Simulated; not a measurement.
# CuSe, r2SCAN: a self-consistent calculation at fixed positions

Program: an electronic-structure code (development build), plane waves with its own PAW datasets. The cell is a known structure type with other elements put in, then strained and with its atoms displaced. It was generated, and needn't be a real material.

## Input

Lengths are in Å, energies in eV and positions fractional. Keys for the starting density, mixing and convergence are left out.

```yaml
crystal:
  lattice:
    - [0.011764, 2.703972, 2.704821]
    - [2.687782, 0.000782, 2.715803]
    - [2.697598, 2.724769, -0.009034]
  atoms:
    - { symbol: Cu, position: [0.027702, 0.990584, 0.986576] }
    - { symbol: Se, position: [0.251584, 0.255564, 0.234122] }
kpoints:
  mp_grid: { grid: [6, 6, 6], shift: [0.0, 0.5, 0.5] }
magnetization:
  spin_polarized: false
scf:
  occupations: { method: fermi_dirac }
  lower_state_search: "off"
hamiltonian:
  pseudopotentials: { kind: paw }
  xc: r2scan
basis:
  ecutwfc: 500
```

## Result

- Free energy: -12109.7467 eV per cell, -6054.8733 eV per atom (its zero depends on the PAW datasets)
- Energy extrapolated to zero smearing: -12109.7235 eV per cell
- Valence electrons: 35
- k-points at the start of the run: 108
- Spin: not polarised

Electrons near each atom are the smooth valence density's integral over a sphere (radii in Å: Cu 1.40, Se 1.40). The spheres may overlap, only waves up to 11 Å⁻¹ are summed, and the values aren't ionic charges.

| Atom | Electrons |
|---|---|
| Cu 1 | 18.77 |
| Se 2 | 15.19 |

Long-wave Fourier components of the smooth valence density, as the integral over the cell of the density times exp(-iG·r), in electrons:

| h k l | d, Å | Re | Im |
|---|---|---|---|
| 0 0 1 | 3.139 | 15.9 | -9.87 |
| 1 1 1 | 3.125 | 14.2 | 10.7 |
| 0 1 0 | 3.124 | 14.4 | -10.3 |
| 1 0 0 | 3.107 | 14.4 | -13.7 |
| 1 1 0 | 2.715 | 3.63 | -1.13 |
| 1 0 1 | 2.714 | 3.69 | -2.16 |
| 0 1 1 | 2.687 | 3.59 | 1.32 |
| 0 1 -1 | 1.926 | 18.4 | -1.28 |
| 1 1 2 | 1.917 | 18.3 | 1.73 |
| 2 1 1 | 1.912 | 18.2 | -1.90 |
| 1 2 1 | 1.910 | 18.4 | 0.46 |
| 1 0 -1 | 1.909 | 18.0 | -3.62 |
| 1 -1 0 | 1.902 | 18.0 | -2.35 |
| 1 0 2 | 1.642 | 8.31 | 6.06 |

This state isn't known to be the ground state.
